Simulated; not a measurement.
# Ga6Tb2, a composed functional: a self-consistent calculation at fixed positions

Program: an electronic-structure code (development build), plane waves with its own PAW datasets. The cell is a slab in vacuum. It was generated, and needn't be a real material.

## Input

Lengths are in Å, energies in eV and positions fractional. Keys for the starting density, mixing and convergence are left out.

```yaml
crystal:
  lattice:
    - [4.319614, 0.0, 0.0]
    - [0.065357, -4.362088, 0.0]
    - [0.0, 0.0, 21.153711]
  atoms:
    - { symbol: Ga, position: [0.513371, 0.501969, 0.156318] }
    - { symbol: Ga, position: [0.510848, 0.485492, 0.364408] }
    - { symbol: Ga, position: [0.502341, 0.008087, 0.051712] }
    - { symbol: Ga, position: [0.522023, 0.018842, 0.255769] }
    - { symbol: Ga, position: [0.009673, 0.474934, 0.048674] }
    - { symbol: Ga, position: [0.024096, 0.493517, 0.260161] }
    - { symbol: Tb, position: [0.009809, 0.992276, 0.152926] }
    - { symbol: Tb, position: [0.015956, 0.003734, 0.3619] }
kpoints:
  mp_grid: { grid: [4, 4, 1], shift: [0.0, 0.5, 0.0] }
magnetization:
  spin_polarized: false
scf:
  occupations: { method: fermi_dirac }
  lower_state_search: standard
hamiltonian:
  pseudopotentials: { kind: paw }
  xc: { exchange: r2scan, correlation: pbe }
basis:
  ecutwfc: 500
```

## Result

- Free energy: -42638.7972 eV per cell, -5329.8496 eV per atom (its zero depends on the PAW datasets)
- Energy extrapolated to zero smearing: -42638.6441 eV per cell
- Valence electrons: 116
- k-points at the start of the run: 8
- Spin: not polarised

Electrons near each atom are the smooth valence density's integral over a sphere (radii in Å: Ga 1.40, Tb 1.40). The spheres may overlap, only waves up to 11 Å⁻¹ are summed, and the values aren't ionic charges.

| Atom | Electrons |
|---|---|
| Ga 1 | 11.93 |
| Ga 2 | 11.90 |
| Ga 3 | 11.74 |
| Ga 4 | 11.90 |
| Ga 5 | 11.72 |
| Ga 6 | 11.91 |
| Tb 7 | 16.87 |
| Tb 8 | 16.76 |

Long-wave Fourier components of the smooth valence density, as its integral over the cell times exp(-iG·r), in electrons:

| h k l | d, Å | Re | Im |
|---|---|---|---|
| 0 0 1 | 21.154 | 20.5 | -83.8 |
| 0 0 2 | 10.577 | -20.4 | -10.5 |
| 0 0 3 | 7.051 | 14.1 | -17.7 |
| 0 0 4 | 5.288 | -16.8 | -16.1 |
| 0 1 0 | 4.362 | 7.50 | -4.43 |
| 1 0 0 | 4.319 | 7.29 | -1.32 |
| 0 1 1 | 4.272 | -2.16 | -6.72 |
| 0 1 -1 | 4.272 | 3.20 | 5.35 |
| 1 0 1 | 4.232 | -0.76 | -5.53 |
| 1 0 -1 | 4.232 | 0.84 | 5.55 |
| 0 0 5 | 4.231 | 7.81 | 6.10 |
| 0 1 2 | 4.033 | -1.08 | -1.29 |
| 0 1 -2 | 4.033 | -2.92 | 0.85 |
| 1 0 2 | 3.999 | -1.08 | 0.49 |

This state isn't known to be the ground state.
